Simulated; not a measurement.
# B2As4, a composed functional: a self-consistent calculation at fixed positions

Program: an electronic-structure code (development build), plane waves with its own PAW datasets. The cell is a known structure type with other elements put in, at an estimated volume. It was generated, and needn't be a real material.

## Input

Lengths are in Å, energies in eV and positions fractional. Keys for the starting density, mixing and convergence are left out.

```yaml
crystal:
  lattice:
    - [5.227207, 0.0, 0.0]
    - [0.0, 5.979195, 0.0]
    - [0.0, 0.0, 2.9101]
  atoms:
    - { symbol: B, position: [0.0, 0.0, 0.0] }
    - { symbol: B, position: [0.5, 0.5, 0.5] }
    - { symbol: As, position: [0.1701, 0.3671, 0.0] }
    - { symbol: As, position: [0.8299, 0.6329, 0.0] }
    - { symbol: As, position: [0.6701, 0.1329, 0.5] }
    - { symbol: As, position: [0.3299, 0.8671, 0.5] }
kpoints:
  mp_grid: { grid: [4, 3, 6], shift: [0.5, 0.0, 0.5] }
magnetization:
  spin_polarized: false
scf:
  occupations: { method: fermi_dirac }
  lower_state_search: "off"
hamiltonian:
  pseudopotentials: { kind: paw }
  xc: { exchange: rpbe, correlation: pbe }
basis:
  ecutwfc: 420
```

## Result

- Free energy: -19756.9576 eV per cell, -3292.8263 eV per atom (its zero depends on the PAW datasets)
- Energy extrapolated to zero smearing: -19756.9217 eV per cell
- Valence electrons: 66
- k-points at the start of the run: 12
- Spin: not polarised

Electrons near each atom are the smooth valence density's integral over a sphere (radii in Å: B 1.15, As 1.40). The spheres may overlap, only waves up to 11 Å⁻¹ are summed, and the values aren't ionic charges.

| Atom | Electrons |
|---|---|
| B 1 | 2.49 |
| B 2 | 2.49 |
| As 3 | 14.11 |
| As 4 | 14.11 |
| As 5 | 14.11 |
| As 6 | 14.11 |

Long-wave Fourier components of the smooth valence density, as its integral over the cell times exp(-iG·r), in electrons:

| h k l | d, Å | Re | Im |
|---|---|---|---|
| 1 1 0 | 3.935 | -11.3 | 0.00 |
| 1 -1 0 | 3.935 | -11.3 | 0.00 |
| 0 2 0 | 2.990 | -1.34 | 0.00 |
| 0 1 1 | 2.617 | -22.4 | 0.00 |
| 0 1 -1 | 2.617 | -22.4 | 0.00 |
| 2 0 0 | 2.614 | -17.5 | 0.00 |
| 1 2 0 | 2.595 | 31.6 | 0.00 |
| 1 -2 0 | 2.595 | -31.6 | 0.00 |
| 1 0 1 | 2.543 | 18.9 | 0.00 |
| 1 0 -1 | 2.543 | 18.9 | 0.00 |
| 2 1 0 | 2.395 | -21.2 | 0.00 |
| 2 -1 0 | 2.395 | 21.2 | 0.00 |
| 1 1 1 | 2.340 | -21.5 | 0.00 |
| 1 1 -1 | 2.340 | -21.5 | 0.00 |

This state isn't known to be the ground state.
